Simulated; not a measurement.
# NH3, PBE: a self-consistent calculation at fixed positions

Program: an electronic-structure code (development build), plane waves with its own PAW datasets. The system is an isolated atom, molecule or cluster in a periodic box.

## Input

Lengths are in Å, energies in eV and positions fractional. Keys for the starting density, mixing and convergence are left out.

```yaml
crystal:
  lattice:
    - [12.764528, 0.0, 0.0]
    - [0.0, 12.92532, 0.0]
    - [0.0, 0.0, 13.214377]
  atoms:
    - { symbol: "N", position: [0.522956425, 0.479595728, 0.498722396] }
    - { symbol: H, position: [0.536827909, 0.542589797, 0.447404603] }
    - { symbol: H, position: [0.497280802, 0.519857564, 0.552595397] }
    - { symbol: H, position: [0.463172091, 0.457410203, 0.456191981] }
kpoints:
  mp_grid: { grid: [1, 1, 1], shift: [0.0, 0.0, 0.0] }
magnetization:
  spin_polarized: false
scf:
  occupations: { method: fermi_dirac }
  lower_state_search: "off"
hamiltonian:
  pseudopotentials: { kind: paw }
  xc: pbe
basis:
  ecutwfc: 420
```

## Result

- Free energy: -432.1801 eV per cell, -108.0450 eV per atom (its zero depends on the PAW datasets)
- Energy extrapolated to zero smearing: -432.1801 eV per cell
- Valence electrons: 8
- k-points at the start of the run: 1
- Spin: not polarised

Electrons near each atom are the smooth valence density's integral over a sphere (radii in Å: N 1.02, H 0.66). The spheres may overlap, only waves up to 11 Å⁻¹ are summed, and the values aren't ionic charges.

| Atom | Electrons |
|---|---|
| N 1 | 5.48 |
| H 2 | 0.88 |
| H 3 | 1.12 |
| H 4 | 1.02 |

Long-wave Fourier components of the smooth valence density, as its integral over the cell times exp(-iG·r), in electrons:

| h k l | d, Å | Re | Im |
|---|---|---|---|
| 0 0 1 | 13.214 | -7.71 | -0.26 |
| 0 1 0 | 12.925 | -7.69 | -0.62 |
| 1 0 0 | 12.764 | -7.68 | 0.80 |
| 0 1 1 | 9.240 | 7.39 | 0.85 |
| 0 1 -1 | 9.240 | 7.43 | 0.37 |
| 1 0 1 | 9.181 | 7.43 | -0.54 |
| 1 0 -1 | 9.181 | 7.38 | -1.02 |
| 1 1 0 | 9.082 | 7.43 | -0.18 |
| 1 -1 0 | 9.082 | 7.35 | -1.36 |
| 1 1 1 | 7.485 | -7.16 | -0.03 |
| 1 1 -1 | 7.485 | -7.16 | 0.37 |
| 1 -1 1 | 7.485 | -7.12 | 1.08 |
| 1 -1 -1 | 7.485 | -7.05 | 1.58 |
| 0 0 2 | 6.607 | 6.90 | 0.47 |

This state isn't known to be the ground state.
